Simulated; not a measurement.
# K8C6, a composed functional: a self-consistent calculation at fixed positions

Program: an electronic-structure code (development build), plane waves with its own PAW datasets. The cell is a known structure type with other elements put in, at an estimated volume. It was generated, and needn't be a real material.

## Input

Lengths are in Å, energies in eV and positions fractional. Keys for the starting density, mixing and convergence are left out.

```yaml
crystal:
  lattice:
    - [4.832779, 0.0, 0.0]
    - [2.41639, -5.358747, 0.0]
    - [0.0, 0.0, -14.154712]
  atoms:
    - { symbol: K, position: [0.4805, 0.039, 0.75] }
    - { symbol: K, position: [0.5195, 0.961, 0.25] }
    - { symbol: K, position: [0.1922, 0.6156, 0.61037] }
    - { symbol: K, position: [0.8078, 0.3844, 0.11037] }
    - { symbol: K, position: [0.8078, 0.3844, 0.38963] }
    - { symbol: K, position: [0.1922, 0.6156, 0.88963] }
    - { symbol: C, position: [0.8847, 0.2306, 0.87657] }
    - { symbol: C, position: [0.1153, 0.7694, 0.37657] }
    - { symbol: C, position: [0.1153, 0.7694, 0.12343] }
    - { symbol: C, position: [0.8847, 0.2306, 0.62343] }
    - { symbol: K, position: [0.5, 0.0, 0.5] }
    - { symbol: K, position: [0.5, 0.0, 0.0] }
    - { symbol: C, position: [0.7844, 0.4312, 0.75] }
    - { symbol: C, position: [0.2156, 0.5688, 0.25] }
kpoints:
  mp_grid: { grid: [4, 4, 2], shift: [0.0, 0.0, 0.0] }
magnetization:
  spin_polarized: false
scf:
  occupations: { method: fermi_dirac, width: 0.0282 }
  lower_state_search: "off"
hamiltonian:
  pseudopotentials: { kind: paw }
  xc: { exchange: { slater: 0.87, rpbe: 0.13 }, correlation: lyp }
basis:
  ecutwfc: 420
```

## Result

- Free energy: -13300.8387 eV per cell, -950.0599 eV per atom (its zero depends on the PAW datasets)
- Energy extrapolated to zero smearing: -13300.8076 eV per cell
- Valence electrons: 96
- k-points at the start of the run: 14
- Spin: not polarised

Electrons near each atom are the smooth valence density's integral over a sphere (radii in Å: K 1.40, C 1.06). The spheres may overlap, only waves up to 11 Å⁻¹ are summed, and the values aren't ionic charges.

| Atom | Electrons |
|---|---|
| K 1 | 7.84 |
| K 2 | 7.84 |
| K 3 | 7.83 |
| K 4 | 7.83 |
| K 5 | 7.83 |
| K 6 | 7.83 |
| C 7 | 3.12 |
| C 8 | 3.12 |
| C 9 | 3.12 |
| C 10 | 3.12 |
| K 11 | 7.83 |
| K 12 | 7.83 |
| C 13 | 3.11 |
| C 14 | 3.11 |

Long-wave Fourier components of the smooth valence density, as its integral over the cell times exp(-iG·r), in electrons:

| h k l | d, Å | Re | Im |
|---|---|---|---|
| 0 0 2 | 7.077 | -1.41 | 0.00 |
| 0 1 0 | 5.359 | 2.22 | 0.00 |
| 0 1 1 | 5.012 | 4.00 | 0.00 |
| 0 1 -1 | 5.012 | -4.00 | 0.00 |
| 1 0 0 | 4.406 | -5.77 | 0.00 |
| 1 1 0 | 4.406 | -5.77 | 0.00 |
| 0 1 2 | 4.272 | 2.39 | 0.00 |
| 0 1 -2 | 4.272 | 2.39 | 0.00 |
| 1 0 1 | 4.207 | 5.15 | 0.00 |
| 1 0 -1 | 4.207 | -5.15 | 0.00 |
| 1 1 1 | 4.207 | -5.15 | 0.00 |
| 1 1 -1 | 4.207 | 5.15 | 0.00 |
| 1 0 2 | 3.740 | 0.71 | 0.00 |
| 1 0 -2 | 3.740 | 0.71 | 0.00 |

This state isn't known to be the ground state.
